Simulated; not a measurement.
# H2Sn2Ga2Ca2Y2P6, PBE: a self-consistent calculation at fixed positions

Program: an electronic-structure code (development build), plane waves with its own PAW datasets. The cell is a stack of two films. It was generated, and needn't be a real material.

## Input

Lengths are in Å, energies in eV and positions fractional. Keys for the starting density, mixing and convergence are left out.

```yaml
crystal:
  lattice:
    - [4.757923, 0.001121, -0.014159]
    - [-0.00105, -4.455751, 0.005887]
    - [-0.052071, -0.023114, 17.483754]
  atoms:
    - { symbol: H, position: [0.765445, 0.657263, 0.201505] }
    - { symbol: H, position: [0.699883, 0.144193, 0.452368] }
    - { symbol: Sn, position: [0.245791, 0.168417, 0.125257] }
    - { symbol: Sn, position: [0.21953, 0.643603, 0.357733] }
    - { symbol: Ga, position: [0.42041, 0.637074, 0.213545] }
    - { symbol: Ga, position: [0.37967, 0.137803, 0.450513] }
    - { symbol: Ca, position: [0.786655, 0.644767, 0.033926] }
    - { symbol: Ca, position: [0.738282, 0.118855, 0.284214] }
    - { symbol: "Y", position: [0.267359, 0.612494, 0.596813] }
    - { symbol: "Y", position: [0.289701, 0.614425, 0.81828] }
    - { symbol: P, position: [0.305629, 0.089026, 0.698238] }
    - { symbol: P, position: [0.291548, 0.090107, 0.923113] }
    - { symbol: P, position: [0.774199, 0.127064, 0.578873] }
    - { symbol: P, position: [0.786019, 0.084347, 0.808577] }
    - { symbol: P, position: [0.818503, 0.641518, 0.700964] }
    - { symbol: P, position: [0.781367, 0.644427, 0.929219] }
kpoints:
  mp_grid: { grid: [4, 4, 1], shift: [0.5, 0.0, 0.5] }
magnetization:
  spin_polarized: false
scf:
  occupations: { method: fermi_dirac }
  lower_state_search: "off"
hamiltonian:
  pseudopotentials: { kind: paw }
  xc: pbe
basis:
  ecutwfc: 420
```

## Result

- Free energy: -35507.3933 eV per cell, -2219.2121 eV per atom (its zero depends on the PAW datasets)
- Energy extrapolated to zero smearing: -35507.2369 eV per cell
- Valence electrons: 128
- k-points at the start of the run: 8
- Spin: not polarised

Electrons near each atom are the smooth valence density's integral over a sphere (radii in Å: H 0.66, Sn 1.40, Ga 1.40, Ca 1.40, Y 1.40, P 1.39). The spheres may overlap, only waves up to 11 Å⁻¹ are summed, and the values aren't ionic charges.

| Atom | Electrons |
|---|---|
| H 1 | 0.64 |
| H 2 | 0.68 |
| Sn 3 | 12.16 |
| Sn 4 | 12.21 |
| Ga 5 | 12.17 |
| Ga 6 | 12.07 |
| Ca 7 | 9.23 |
| Ca 8 | 8.37 |
| Y 9 | 8.77 |
| Y 10 | 8.78 |
| P 11 | 4.24 |
| P 12 | 4.08 |
| P 13 | 4.04 |
| P 14 | 4.05 |
| P 15 | 4.18 |
| P 16 | 5.14 |

Long-wave Fourier components of the smooth valence density, as its integral over the cell times exp(-iG·r), in electrons:

| h k l | d, Å | Re | Im |
|---|---|---|---|
| 0 0 1 | 17.483 | -2.57 | -13.4 |
| 0 0 2 | 8.742 | -9.48 | 0.81 |
| 0 0 3 | 5.828 | -3.99 | -1.27 |
| 1 0 0 | 4.758 | -15.7 | -26.7 |
| 1 0 -1 | 4.598 | 12.5 | 2.62 |
| 1 0 1 | 4.584 | -0.87 | 20.5 |
| 0 1 0 | 4.456 | -5.52 | 7.53 |
| 0 0 4 | 4.371 | -7.57 | -0.78 |
| 0 1 1 | 4.321 | -8.18 | 4.04 |
| 0 1 -1 | 4.315 | -1.69 | 6.96 |
| 1 0 -2 | 4.189 | 3.25 | 3.37 |
| 1 0 2 | 4.169 | 4.34 | 2.12 |
| 0 1 2 | 3.974 | 2.33 | -7.25 |
| 0 1 -2 | 3.966 | 9.51 | -10.0 |

This state isn't known to be the ground state.
